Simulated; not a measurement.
# I8Na2Ti3, PBE: a self-consistent calculation at fixed positions

Program: an electronic-structure code (development build), plane waves with its own PAW datasets. The cell is a known structure type with other elements put in, then strained and with its atoms displaced. It was generated, and needn't be a real material.

## Input

Lengths are in Å, energies in eV and positions fractional. Keys for the starting density, mixing and convergence are left out.

```yaml
crystal:
  lattice:
    - [8.112966, 0.06793, -0.199137]
    - [-3.997653, 6.706276, -0.004596]
    - [-4.229724, 2.0963, 7.367024]
  atoms:
    - { symbol: I, position: [0.407223, 0.581345, 0.256108] }
    - { symbol: I, position: [0.095263, 0.896271, 0.784488] }
    - { symbol: I, position: [0.084512, 0.407961, 0.769168] }
    - { symbol: I, position: [0.580552, 0.908197, 0.775438] }
    - { symbol: Na, position: [0.144721, 0.818255, 0.471062] }
    - { symbol: Na, position: [0.823779, 0.167507, 0.495312] }
    - { symbol: I, position: [0.605128, 0.384807, 0.813531] }
    - { symbol: I, position: [0.892259, 0.588456, 0.195744] }
    - { symbol: I, position: [0.402803, 0.087098, 0.20271] }
    - { symbol: I, position: [0.891389, 0.087712, 0.211265] }
    - { symbol: Ti, position: [0.489902, 0.952523, 0.004781] }
    - { symbol: Ti, position: [0.044958, 0.517429, 0.016158] }
    - { symbol: Ti, position: [0.471397, 0.529634, 0.995827] }
kpoints:
  mp_grid: { grid: [3, 3, 3], shift: [0.5, 0.5, 0.5] }
magnetization:
  spin_polarized: false
scf:
  occupations: { method: fermi_dirac }
  lower_state_search: "off"
hamiltonian:
  pseudopotentials: { kind: paw }
  xc: pbe
basis:
  ecutwfc: 420
```

## Result

- Free energy: -70584.5573 eV per cell, -5429.5813 eV per atom (its zero depends on the PAW datasets)
- Energy extrapolated to zero smearing: -70584.4524 eV per cell
- Valence electrons: 190
- k-points at the start of the run: 14
- Spin: not polarised

Electrons near each atom are the smooth valence density's integral over a sphere (radii in Å: I 1.40, Na 1.40, Ti 1.40). The spheres may overlap, only waves up to 11 Å⁻¹ are summed, and the values aren't ionic charges.

| Atom | Electrons |
|---|---|
| I 1 | 15.22 |
| I 2 | 15.21 |
| I 3 | 15.20 |
| I 4 | 15.22 |
| Na 5 | 8.28 |
| Na 6 | 8.26 |
| I 7 | 15.15 |
| I 8 | 15.20 |
| I 9 | 15.17 |
| I 10 | 15.20 |
| Ti 11 | 10.94 |
| Ti 12 | 10.90 |
| Ti 13 | 10.82 |

Long-wave Fourier components of the smooth valence density, as its integral over the cell times exp(-iG·r), in electrons:

| h k l | d, Å | Re | Im |
|---|---|---|---|
| 0 0 1 | 7.293 | 42.3 | -2.75 |
| 1 -1 -1 | 6.630 | -5.56 | 2.69 |
| 1 0 0 | 6.550 | -3.26 | -2.23 |
| 0 1 0 | 6.495 | -2.84 | 5.31 |
| 1 0 -1 | 6.059 | -18.5 | -2.20 |
| 1 -1 0 | 5.763 | -23.7 | 4.67 |
| 0 1 1 | 5.659 | -14.5 | 3.81 |
| 1 -1 -2 | 4.343 | -13.3 | -3.50 |
| 0 1 -1 | 4.312 | -15.6 | 1.23 |
| 1 0 1 | 4.189 | -15.7 | -0.41 |
| 2 -1 -1 | 4.052 | 7.66 | -1.48 |
| 1 1 0 | 3.955 | 6.94 | 2.49 |
| 1 -2 -1 | 3.902 | 7.91 | 0.08 |
| 1 0 -2 | 3.813 | -4.66 | 6.62 |

This state isn't known to be the ground state.
